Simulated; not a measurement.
# Hg2Rb2F8, r2SCAN: a self-consistent calculation at fixed positions

Program: an electronic-structure code (development build), plane waves with its own PAW datasets. The cell is a known structure type with other elements put in, at an estimated volume. It was generated, and needn't be a real material.

## Input

Lengths are in Å, energies in eV and positions fractional. Keys for the starting density, mixing and convergence are left out.

```yaml
crystal:
  lattice:
    - [0.0, 6.113427, 0.0]
    - [6.113427, 0.0, 0.0]
    - [3.056714, 3.056714, -6.039715]
  atoms:
    - { symbol: Hg, position: [0.5, 0.0, 0.0] }
    - { symbol: Hg, position: [0.0, 0.5, 0.0] }
    - { symbol: Rb, position: [0.25, 0.25, 0.5] }
    - { symbol: Rb, position: [0.75, 0.75, 0.5] }
    - { symbol: F, position: [0.7768, 0.2768, 0.7716] }
    - { symbol: F, position: [0.2768, 0.4516, 0.7716] }
    - { symbol: F, position: [0.4516, 0.9516, 0.7716] }
    - { symbol: F, position: [0.9516, 0.7768, 0.7716] }
    - { symbol: F, position: [0.7232, 0.5484, 0.2284] }
    - { symbol: F, position: [0.2232, 0.7232, 0.2284] }
    - { symbol: F, position: [0.0484, 0.2232, 0.2284] }
    - { symbol: F, position: [0.5484, 0.0484, 0.2284] }
kpoints:
  mp_grid: { grid: [4, 4, 3], shift: [0.0, 0.0, 0.5] }
magnetization:
  spin_polarized: false
scf:
  occupations: { method: fermi_dirac }
  lower_state_search: "off"
hamiltonian:
  pseudopotentials: { kind: paw }
  xc: r2scan
basis:
  ecutwfc: 500
```

## Result

- Free energy: -40688.7490 eV per cell, -3390.7291 eV per atom (its zero depends on the PAW datasets)
- Energy extrapolated to zero smearing: -40688.6143 eV per cell
- Valence electrons: 114
- k-points at the start of the run: 17
- Spin: not polarised

Electrons near each atom are the smooth valence density's integral over a sphere (radii in Å: Hg 1.40, Rb 1.40, F 0.96). The spheres may overlap, only waves up to 11 Å⁻¹ are summed, and the values aren't ionic charges.

| Atom | Electrons |
|---|---|
| Hg 1 | 18.94 |
| Hg 2 | 18.94 |
| Rb 3 | 7.47 |
| Rb 4 | 7.47 |
| F 5 | 6.71 |
| F 6 | 6.71 |
| F 7 | 6.71 |
| F 8 | 6.71 |
| F 9 | 6.71 |
| F 10 | 6.71 |
| F 11 | 6.71 |
| F 12 | 6.71 |

Long-wave Fourier components of the smooth valence density, as its integral over the cell times exp(-iG·r), in electrons:

| h k l | d, Å | Re | Im |
|---|---|---|---|
| 0 0 1 | 6.040 | 27.5 | 0.00 |
| 1 -1 0 | 4.323 | -32.6 | 0.00 |
| 1 1 1 | 4.323 | -32.6 | 0.00 |
| 1 -1 1 | 3.515 | -39.4 | 0.00 |
| 1 -1 -1 | 3.515 | -39.4 | 0.00 |
| 1 1 0 | 3.515 | -39.4 | 0.00 |
| 1 1 2 | 3.515 | -39.4 | 0.00 |
| 0 2 1 | 3.057 | 13.5 | 0.00 |
| 2 0 1 | 3.057 | 13.5 | 0.00 |
| 0 0 2 | 3.020 | -9.25 | 0.00 |
| 0 2 0 | 2.727 | 12.8 | 0.00 |
| 0 2 2 | 2.727 | 12.8 | 0.00 |
| 2 0 0 | 2.727 | 12.8 | 0.00 |
| 2 0 2 | 2.727 | 12.8 | 0.00 |

This state isn't known to be the ground state.
